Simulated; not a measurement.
# Cr2F10Ca2, a composed functional: a self-consistent calculation at fixed positions

Program: an electronic-structure code (development build), plane waves with its own PAW datasets. The cell matches entry 1525475 of the Crystallography Open Database, at 0.975 times its volume per atom.

## Input

Lengths are in Å, energies in eV and positions fractional. Keys for the starting density, mixing and convergence are left out.

```yaml
crystal:
  lattice:
    - [4.465009, 3.209055, 0.0]
    - [4.465009, -3.209055, 0.0]
    - [3.257161, 0.0, -6.722791]
  atoms:
    - { symbol: Cr, position: [0.0, 0.0, 0.0] }
    - { symbol: Cr, position: [0.0, 0.0, 0.5] }
    - { symbol: F, position: [0.7497, 0.7957, 0.1174] }
    - { symbol: F, position: [0.2043, 0.2503, 0.3826] }
    - { symbol: F, position: [0.2503, 0.2043, 0.8826] }
    - { symbol: F, position: [0.7957, 0.7497, 0.6174] }
    - { symbol: Ca, position: [0.5426, 0.4574, 0.75] }
    - { symbol: Ca, position: [0.4574, 0.5426, 0.25] }
    - { symbol: F, position: [0.7163, 0.3031, 0.0291] }
    - { symbol: F, position: [0.6969, 0.2837, 0.4709] }
    - { symbol: F, position: [0.2837, 0.6969, 0.9709] }
    - { symbol: F, position: [0.3031, 0.7163, 0.5291] }
    - { symbol: F, position: [0.9279, 0.0721, 0.75] }
    - { symbol: F, position: [0.0721, 0.9279, 0.25] }
kpoints:
  mp_grid: { grid: [4, 4, 3], shift: [0.0, 0.0, 0.0] }
magnetization:
  spin_polarized: false
scf:
  occupations: { method: fermi_dirac }
  lower_state_search: "off"
hamiltonian:
  pseudopotentials: { kind: paw }
  xc: { exchange: { rpw86: 0.89, rpbe: 0.11 }, correlation: lyp }
basis:
  ecutwfc: 420
```

## Result

- Free energy: -18642.7592 eV per cell, -1331.6257 eV per atom (its zero depends on the PAW datasets)
- Energy extrapolated to zero smearing: -18642.4375 eV per cell
- Valence electrons: 118
- k-points at the start of the run: 17
- Spin: not polarised

Electrons near each atom are the smooth valence density's integral over a sphere (radii in Å: Cr 1.40, F 0.96, Ca 1.40). The spheres may overlap, only waves up to 11 Å⁻¹ are summed, and the values aren't ionic charges.

| Atom | Electrons |
|---|---|
| Cr 1 | 14.60 |
| Cr 2 | 14.60 |
| F 3 | 6.74 |
| F 4 | 6.74 |
| F 5 | 6.74 |
| F 6 | 6.74 |
| Ca 7 | 8.57 |
| Ca 8 | 8.57 |
| F 9 | 6.75 |
| F 10 | 6.75 |
| F 11 | 6.75 |
| F 12 | 6.75 |
| F 13 | 6.76 |
| F 14 | 6.76 |

Long-wave Fourier components of the smooth valence density, as its integral over the cell times exp(-iG·r), in electrons:

| h k l | d, Å | Re | Im |
|---|---|---|---|
| 0 1 0 | 5.015 | 16.7 | 0.00 |
| 1 0 0 | 5.015 | 16.7 | 0.00 |
| 0 1 1 | 4.676 | 5.84 | 0.00 |
| 1 0 1 | 4.676 | -5.84 | 0.00 |
| 1 1 0 | 4.018 | 48.0 | 0.00 |
| 0 1 -1 | 3.580 | -2.94 | 0.00 |
| 1 0 -1 | 3.580 | 2.94 | 0.00 |
| 1 1 2 | 3.412 | 20.9 | 0.00 |
| 0 0 2 | 3.361 | 19.7 | 0.00 |
| 0 1 2 | 3.228 | 37.4 | 0.00 |
| 1 0 2 | 3.228 | 37.4 | 0.00 |
| 1 -1 0 | 3.209 | 38.7 | 0.00 |
| 1 -1 1 | 2.896 | -0.77 | 0.00 |
| 1 -1 -1 | 2.896 | 0.77 | 0.00 |

This state isn't known to be the ground state.
